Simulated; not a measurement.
# TlFe2Se4, PBE: a self-consistent calculation at fixed positions

Program: an electronic-structure code (development build), plane waves with its own PAW datasets. The cell is disordered. It was generated, and needn't be a real material.

## Input

Lengths are in Å, energies in eV and positions fractional. Keys for the starting density, mixing and convergence are left out.

```yaml
crystal:
  lattice:
    - [5.856002, -0.365082, 0.683511]
    - [1.240525, 5.744482, 0.880605]
    - [-0.267991, 0.3107, 5.608147]
  atoms:
    - { symbol: Tl, position: [0.440769, 0.24303, 0.359271] }
    - { symbol: Fe, position: [0.942572, 0.259449, 0.614254] }
    - { symbol: Fe, position: [0.639131, 0.711094, 0.36623] }
    - { symbol: Se, position: [0.429558, 0.504407, 0.832257] }
    - { symbol: Se, position: [0.047529, 0.928464, 0.136498] }
    - { symbol: Se, position: [0.604757, 0.948803, 0.849468] }
    - { symbol: Se, position: [0.986196, 0.438141, 0.074107] }
kpoints:
  mp_grid: { grid: [3, 3, 3], shift: [0.0, 0.0, 0.0] }
magnetization:
  spin_polarized: false
scf:
  occupations: { method: fermi_dirac }
  lower_state_search: "off"
hamiltonian:
  pseudopotentials: { kind: paw }
  xc: pbe
basis:
  ecutwfc: 420
```

## Result

- Free energy: -42273.6113 eV per cell, -6039.0873 eV per atom (its zero depends on the PAW datasets)
- Energy extrapolated to zero smearing: -42273.3042 eV per cell
- Valence electrons: 109
- k-points at the start of the run: 14
- Spin: not polarised

Electrons near each atom are the smooth valence density's integral over a sphere (radii in Å: Tl 1.40, Fe 1.40, Se 1.40). The spheres may overlap, only waves up to 11 Å⁻¹ are summed, and the values aren't ionic charges.

| Atom | Electrons |
|---|---|
| Tl 1 | 11.18 |
| Fe 2 | 14.83 |
| Fe 3 | 14.87 |
| Se 4 | 14.65 |
| Se 5 | 14.63 |
| Se 6 | 14.64 |
| Se 7 | 14.66 |

Long-wave Fourier components of the smooth valence density, as its integral over the cell times exp(-iG·r), in electrons:

| h k l | d, Å | Re | Im |
|---|---|---|---|
| 1 0 0 | 5.823 | -2.09 | 11.9 |
| 0 1 0 | 5.762 | -4.93 | -5.33 |
| 0 0 1 | 5.516 | 9.98 | -2.65 |
| 1 1 0 | 4.456 | -6.75 | -9.43 |
| 0 1 1 | 4.409 | 9.86 | 5.99 |
| 1 0 1 | 4.075 | 7.33 | -20.0 |
| 1 0 -1 | 3.938 | 11.0 | 4.50 |
| 1 -1 0 | 3.811 | 10.4 | 20.1 |
| 1 1 1 | 3.792 | -1.14 | 18.8 |
| 0 1 -1 | 3.663 | -9.11 | 11.2 |
| 1 -1 -1 | 3.291 | 17.4 | 9.79 |
| 1 1 -1 | 3.212 | 3.63 | 5.19 |
| 1 -1 1 | 3.000 | -31.2 | -11.5 |
| 2 0 0 | 2.912 | 39.8 | -5.23 |

This state isn't known to be the ground state.
